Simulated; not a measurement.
# CuCrS2, a composed functional: a self-consistent calculation at fixed positions

Program: an electronic-structure code (development build), plane waves with its own PAW datasets. The cell is strained, with displaced atoms. It was generated, and needn't be a real material.

## Input

Lengths are in Å, energies in eV and positions fractional. Keys for the starting density, mixing and convergence are left out.

```yaml
crystal:
  lattice:
    - [1.754397, 3.032643, 0.001621]
    - [-1.743365, 3.026274, -0.00399]
    - [0.00635, -2.022083, 6.266883]
  atoms:
    - { symbol: Cu, position: [0.173443, 0.095586, 0.435095], spin: 1.0 }
    - { symbol: Cr, position: [0.962488, 0.015578, 0.00458], spin: 3.0 }
    - { symbol: S, position: [0.305137, 0.371383, 0.820715], spin: 0.0 }
    - { symbol: S, position: [0.737961, 0.788302, 0.176261], spin: 0.0 }
kpoints:
  mp_grid: { grid: [4, 4, 2], shift: [0, 0, 0] }
magnetization:
  spin_polarized: true
scf:
  occupations: { method: fermi_dirac }
hamiltonian:
  pseudopotentials: { kind: paw }
  xc:
    exchange: pbe
    correlation: pbe
    exx: { coeff: 0.213, omega: 0.333 }
basis:
  ecutwfc: 420
```

## Result

The hybrid ran on the mesh above. Its free energy and density were then corrected to a 6×6×3 mesh, by adding the change that a PBE run showed between the two meshes.

- Free energy: -11807.0307 eV per cell, -2951.7577 eV per atom (its zero depends on the PAW datasets)
- Valence electrons: 45
- k-points at the start of the run: 20
- Spin: collinear
- Total spin moment of the cell: about 3.1 μB

Electrons near each atom are the smooth valence density's integral over a sphere (radii in Å: Cu 1.40, Cr 1.40, S 1.32). The spheres may overlap, only waves up to 11 Å⁻¹ are summed, and the values aren't ionic charges. The spin moments are the program's own, from other spheres that don't overlap.

| Atom | Electrons | Spin moment, μB |
|---|---|---|
| Cu 1 | 18.28 | 0.03 |
| Cr 2 | 14.15 | 2.36 |
| S 3 | 5.63 | -0.02 |
| S 4 | 5.75 | -0.01 |

Long-wave Fourier components of the smooth valence density, as the integral over the cell of the density times exp(-iG·r), in electrons:

| h k l | d, Å | Re | Im |
|---|---|---|---|
| 0 0 1 | 6.266 | 0.65 | -7.29 |
| 0 0 2 | 3.133 | 16.3 | 10.2 |
| 1 0 0 | 2.996 | 14.8 | -10.6 |
| 1 1 -1 | 2.991 | 16.6 | 14.1 |
| 0 1 0 | 2.985 | 20.2 | -8.51 |
| 1 0 -1 | 2.885 | 3.00 | 17.4 |
| 1 1 0 | 2.883 | 3.82 | -10.3 |
| 0 1 -1 | 2.882 | -2.77 | 13.9 |
| 1 0 1 | 2.552 | 0.62 | 9.82 |
| 1 1 -2 | 2.547 | -0.01 | -8.39 |
| 0 1 1 | 2.540 | -2.51 | 0.17 |
| 0 1 -2 | 2.360 | 8.17 | -12.1 |
| 1 0 -2 | 2.358 | 1.24 | -9.54 |
| 1 1 1 | 2.358 | 2.08 | 14.8 |

This state isn't known to be the ground state. The atoms' spin moments are those before the correction to the finer mesh. A hybrid can settle in a wrong state on a partly filled d or f shell, so these values are doubtful.
